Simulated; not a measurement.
# Be3PrCl, PBE: a self-consistent calculation at fixed positions

Program: an electronic-structure code (development build), plane waves with its own PAW datasets. The cell is a known structure type with other elements put in, then strained and with its atoms displaced. It was generated, and needn't be a real material.

## Input

Lengths are in Å, energies in eV and positions fractional. Keys for the starting density, mixing and convergence are left out.

```yaml
crystal:
  lattice:
    - [4.167749, 0.000678, -0.000947]
    - [0.000678, 4.157105, -0.005721]
    - [-0.000947, -0.005721, 4.153229]
  atoms:
    - { symbol: Be, position: [0.561507, 0.605053, 0.019901] }
    - { symbol: Be, position: [0.994729, 0.495208, 0.540328] }
    - { symbol: Be, position: [0.502183, 0.058169, 0.443954] }
    - { symbol: Pr, position: [0.048898, 0.008448, 0.013645] }
    - { symbol: Cl, position: [0.481214, 0.500798, 0.5438] }
kpoints:
  mp_grid: { grid: [4, 4, 4], shift: [0.5, 0.0, 0.5] }
magnetization:
  spin_polarized: false
scf:
  occupations: { method: fermi_dirac }
  lower_state_search: "off"
hamiltonian:
  pseudopotentials: { kind: paw }
  xc: pbe
basis:
  ecutwfc: 420
```

## Result

- Free energy: -8286.9465 eV per cell, -1657.3893 eV per atom (its zero depends on the PAW datasets)
- Energy extrapolated to zero smearing: -8286.7609 eV per cell
- Valence electrons: 26
- k-points at the start of the run: 32
- Spin: not polarised

Electrons near each atom are the smooth valence density's integral over a sphere (radii in Å: Be 1.31, Pr 1.40, Cl 1.28). The spheres may overlap, only waves up to 11 Å⁻¹ are summed, and the values aren't ionic charges.

| Atom | Electrons |
|---|---|
| Be 1 | 2.09 |
| Be 2 | 2.11 |
| Be 3 | 2.29 |
| Pr 4 | 10.58 |
| Cl 5 | 6.59 |

Long-wave Fourier components of the smooth valence density, as its integral over the cell times exp(-iG·r), in electrons:

| h k l | d, Å | Re | Im |
|---|---|---|---|
| 1 0 0 | 4.168 | 2.13 | -2.50 |
| 0 1 0 | 4.157 | 2.59 | -0.14 |
| 0 0 1 | 4.153 | 2.62 | 0.29 |
| 1 1 0 | 2.944 | 7.45 | -1.88 |
| 1 -1 0 | 2.943 | 7.90 | -1.01 |
| 1 0 -1 | 2.943 | 7.75 | -0.14 |
| 0 1 -1 | 2.942 | 8.16 | 1.99 |
| 1 0 1 | 2.941 | 7.72 | -1.93 |
| 0 1 1 | 2.934 | 8.07 | -1.36 |
| 1 1 -1 | 2.404 | 1.88 | -2.32 |
| 1 -1 1 | 2.403 | 1.75 | -0.69 |
| 1 -1 -1 | 2.399 | 2.10 | -1.44 |
| 1 1 1 | 2.399 | 1.46 | -1.51 |
| 2 0 0 | 2.084 | 4.00 | -1.16 |

This state isn't known to be the ground state.
